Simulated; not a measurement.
# K2As2Sn2, r2SCAN: a self-consistent calculation at fixed positions

Program: an electronic-structure code (development build), plane waves with its own PAW datasets. The cell is disordered. It was generated, and needn't be a real material.

## Input

Lengths are in Å, energies in eV and positions fractional. Keys for the starting density, mixing and convergence are left out.

```yaml
crystal:
  lattice:
    - [6.539022, 0.530705, -0.56843]
    - [-0.807017, 5.927319, -0.215618]
    - [-1.119657, -0.925372, 5.627646]
  atoms:
    - { symbol: K, position: [0.681822, 0.80119, 0.575148] }
    - { symbol: K, position: [0.247629, 0.106782, 0.91653] }
    - { symbol: As, position: [0.650502, 0.517099, 0.015809] }
    - { symbol: As, position: [0.459618, 0.281603, 0.515592] }
    - { symbol: Sn, position: [0.111871, 0.559738, 0.33613] }
    - { symbol: Sn, position: [0.821862, 0.106553, 0.175081] }
kpoints:
  mp_grid: { grid: [3, 3, 4], shift: [0.5, 0.0, 0.0] }
magnetization:
  spin_polarized: false
scf:
  occupations: { method: fermi_dirac }
  lower_state_search: "off"
hamiltonian:
  pseudopotentials: { kind: paw }
  xc: r2scan
basis:
  ecutwfc: 500
```

## Result

- Free energy: -24890.9937 eV per cell, -4148.4989 eV per atom (its zero depends on the PAW datasets)
- Energy extrapolated to zero smearing: -24890.9390 eV per cell
- Valence electrons: 76
- k-points at the start of the run: 19
- Spin: not polarised

Electrons near each atom are the smooth valence density's integral over a sphere (radii in Å: K 1.40, As 1.40, Sn 1.40). The spheres may overlap, only waves up to 11 Å⁻¹ are summed, and the values aren't ionic charges.

| Atom | Electrons |
|---|---|
| K 1 | 7.86 |
| K 2 | 7.84 |
| As 3 | 13.75 |
| As 4 | 13.76 |
| Sn 5 | 12.07 |
| Sn 6 | 12.09 |

Long-wave Fourier components of the smooth valence density, as the integral over the cell of the density times exp(-iG·r), in electrons:

| h k l | d, Å | Re | Im |
|---|---|---|---|
| 1 0 0 | 6.272 | -9.64 | 9.97 |
| 0 1 0 | 5.870 | -9.58 | -12.3 |
| 0 0 1 | 5.465 | -0.98 | -13.4 |
| 1 0 -1 | 4.918 | 0.67 | 23.5 |
| 1 -1 0 | 4.529 | 10.3 | -7.11 |
| 0 1 -1 | 4.442 | 3.65 | -6.20 |
| 1 1 0 | 4.078 | -0.55 | 9.18 |
| 1 1 -1 | 3.945 | 3.09 | -18.5 |
| 0 1 1 | 3.668 | -0.51 | 4.58 |
| 1 0 1 | 3.617 | 8.66 | -2.11 |
| 1 -1 -1 | 3.616 | -5.69 | -15.9 |
| 1 -1 1 | 3.372 | 16.3 | 9.37 |
| 2 0 -1 | 3.161 | -16.0 | -4.38 |
| 2 0 0 | 3.136 | -6.76 | -10.6 |

This state isn't known to be the ground state.
